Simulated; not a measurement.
# F6MnSn, r2SCAN: a self-consistent calculation at fixed positions

Program: an electronic-structure code (development build), plane waves with its own PAW datasets. The cell is a known structure type with other elements put in, at an estimated volume. It was generated, and needn't be a real material.

## Input

Lengths are in Å, energies in eV and positions fractional. Keys for the starting density, mixing and convergence are left out.

```yaml
crystal:
  lattice:
    - [2.57258492, 4.45584773, 0.0]
    - [-2.57258492, 4.45584773, 0.0]
    - [-2.57258492, 1.48527924, 4.62029221]
  atoms:
    - { symbol: F, position: [0.421, 0.56, 0.249] }
    - { symbol: F, position: [0.019, 0.172, 0.249] }
    - { symbol: F, position: [0.809, 0.77, 0.249] }
    - { symbol: F, position: [0.579, 0.44, 0.751] }
    - { symbol: F, position: [0.981, 0.828, 0.751] }
    - { symbol: F, position: [0.191, 0.23, 0.751] }
    - { symbol: Mn, position: [0.5, 0.0, 0.5] }
    - { symbol: Sn, position: [0.0, 0.0, 0.0] }
kpoints:
  mp_grid: { grid: [4, 5, 4], shift: [0.5, 0.0, 0.5] }
magnetization:
  spin_polarized: false
scf:
  occupations: { method: gaussian, width: 0.0294 }
  lower_state_search: "off"
hamiltonian:
  pseudopotentials: { kind: paw }
  xc: r2scan
basis:
  ecutwfc: 500
```

## Result

- Free energy: -14799.8326 eV per cell, -1849.9791 eV per atom (its zero depends on the PAW datasets)
- Energy extrapolated to zero smearing: -14799.8248 eV per cell
- Valence electrons: 71
- k-points at the start of the run: 40
- Spin: not polarised

Electrons near each atom are the smooth valence density's integral over a sphere (radii in Å: F 0.96, Mn 1.40, Sn 1.40). The spheres may overlap, only waves up to 11 Å⁻¹ are summed, and the values aren't ionic charges.

| Atom | Electrons |
|---|---|
| F 1 | 6.73 |
| F 2 | 6.73 |
| F 3 | 6.73 |
| F 4 | 6.73 |
| F 5 | 6.73 |
| F 6 | 6.73 |
| Mn 7 | 13.51 |
| Sn 8 | 12.90 |

Long-wave Fourier components of the smooth valence density, as its integral over the cell times exp(-iG·r), in electrons:

| h k l | d, Å | Re | Im |
|---|---|---|---|
| 0 0 1 | 4.620 | -1.66 | 0.00 |
| 0 1 1 | 4.242 | 4.01 | 0.00 |
| 1 1 0 | 4.242 | 4.01 | 0.00 |
| 1 0 0 | 4.242 | 4.01 | 0.00 |
| 0 1 0 | 3.748 | 16.6 | 0.00 |
| 1 0 -1 | 3.748 | 16.6 | 0.00 |
| 1 1 1 | 3.748 | 16.6 | 0.00 |
| 0 1 2 | 2.735 | 20.7 | 0.00 |
| 1 0 1 | 2.735 | 20.7 | 0.00 |
| 1 1 -1 | 2.735 | 20.7 | 0.00 |
| 1 2 1 | 2.573 | 3.10 | 0.00 |
| 1 -1 -1 | 2.573 | 3.10 | 0.00 |
| 2 1 0 | 2.573 | 3.10 | 0.00 |
| 0 1 -1 | 2.354 | -6.88 | 0.00 |

This state isn't known to be the ground state.
